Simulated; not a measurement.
# Pd6Be2, r2SCAN: a self-consistent calculation at fixed positions

Program: an electronic-structure code (development build), plane waves with its own PAW datasets. The cell is a known structure type with other elements put in, at an estimated volume. It was generated, and needn't be a real material.

## Input

Lengths are in Å, energies in eV and positions fractional. Keys for the starting density, mixing and convergence are left out.

```yaml
crystal:
  lattice:
    - [5.23728747, 0.0, 0.0]
    - [0.0, 4.31239262, 0.0]
    - [0.0, 0.0, 4.60934264]
  atoms:
    - { symbol: Pd, position: [0.0, 0.5, 0.345] }
    - { symbol: Pd, position: [0.5, 0.0, 0.655] }
    - { symbol: Pd, position: [0.25, 0.0, 0.155] }
    - { symbol: Pd, position: [0.75, 0.0, 0.155] }
    - { symbol: Pd, position: [0.75, 0.5, 0.845] }
    - { symbol: Pd, position: [0.25, 0.5, 0.845] }
    - { symbol: Be, position: [0.0, 0.0, 0.655] }
    - { symbol: Be, position: [0.5, 0.5, 0.345] }
kpoints:
  mp_grid: { grid: [4, 4, 4], shift: [0.0, 0.0, 0.5] }
magnetization:
  spin_polarized: false
scf:
  occupations: { method: methfessel_paxton, width: 0.0195 }
  lower_state_search: "off"
hamiltonian:
  pseudopotentials: { kind: paw }
  xc: r2scan
basis:
  ecutwfc: 500
```

## Result

- Free energy: -42102.2371 eV per cell, -5262.7796 eV per atom (its zero depends on the PAW datasets)
- Energy extrapolated to zero smearing: -42102.2370 eV per cell
- Valence electrons: 112
- k-points at the start of the run: 18
- Spin: not polarised

Electrons near each atom are the smooth valence density's integral over a sphere (radii in Å: Pd 1.40, Be 1.31). The spheres may overlap, only waves up to 11 Å⁻¹ are summed, and the values aren't ionic charges.

| Atom | Electrons |
|---|---|
| Pd 1 | 17.55 |
| Pd 2 | 17.55 |
| Pd 3 | 17.58 |
| Pd 4 | 17.58 |
| Pd 5 | 17.58 |
| Pd 6 | 17.58 |
| Be 7 | 1.74 |
| Be 8 | 1.74 |

Long-wave Fourier components of the smooth valence density, as its integral over the cell times exp(-iG·r), in electrons:

| h k l | d, Å | Re | Im |
|---|---|---|---|
| 0 0 1 | 4.609 | 15.4 | 0.00 |
| 1 0 1 | 3.460 | 0.00 | -20.1 |
| 1 0 -1 | 3.460 | 0.00 | 20.1 |
| 1 1 0 | 3.329 | -23.8 | 0.00 |
| 1 -1 0 | 3.329 | -23.8 | 0.00 |
| 0 1 1 | 3.149 | 0.00 | -19.1 |
| 0 1 -1 | 3.149 | 0.00 | 19.1 |
| 1 1 1 | 2.699 | 11.6 | 0.00 |
| 1 1 -1 | 2.699 | 11.6 | 0.00 |
| 1 -1 1 | 2.699 | 11.6 | 0.00 |
| 1 -1 -1 | 2.699 | 11.6 | 0.00 |
| 2 0 0 | 2.619 | -20.1 | 0.00 |
| 0 0 2 | 2.305 | -19.9 | 0.00 |
| 2 0 1 | 2.277 | -30.0 | 0.00 |

This state isn't known to be the ground state.
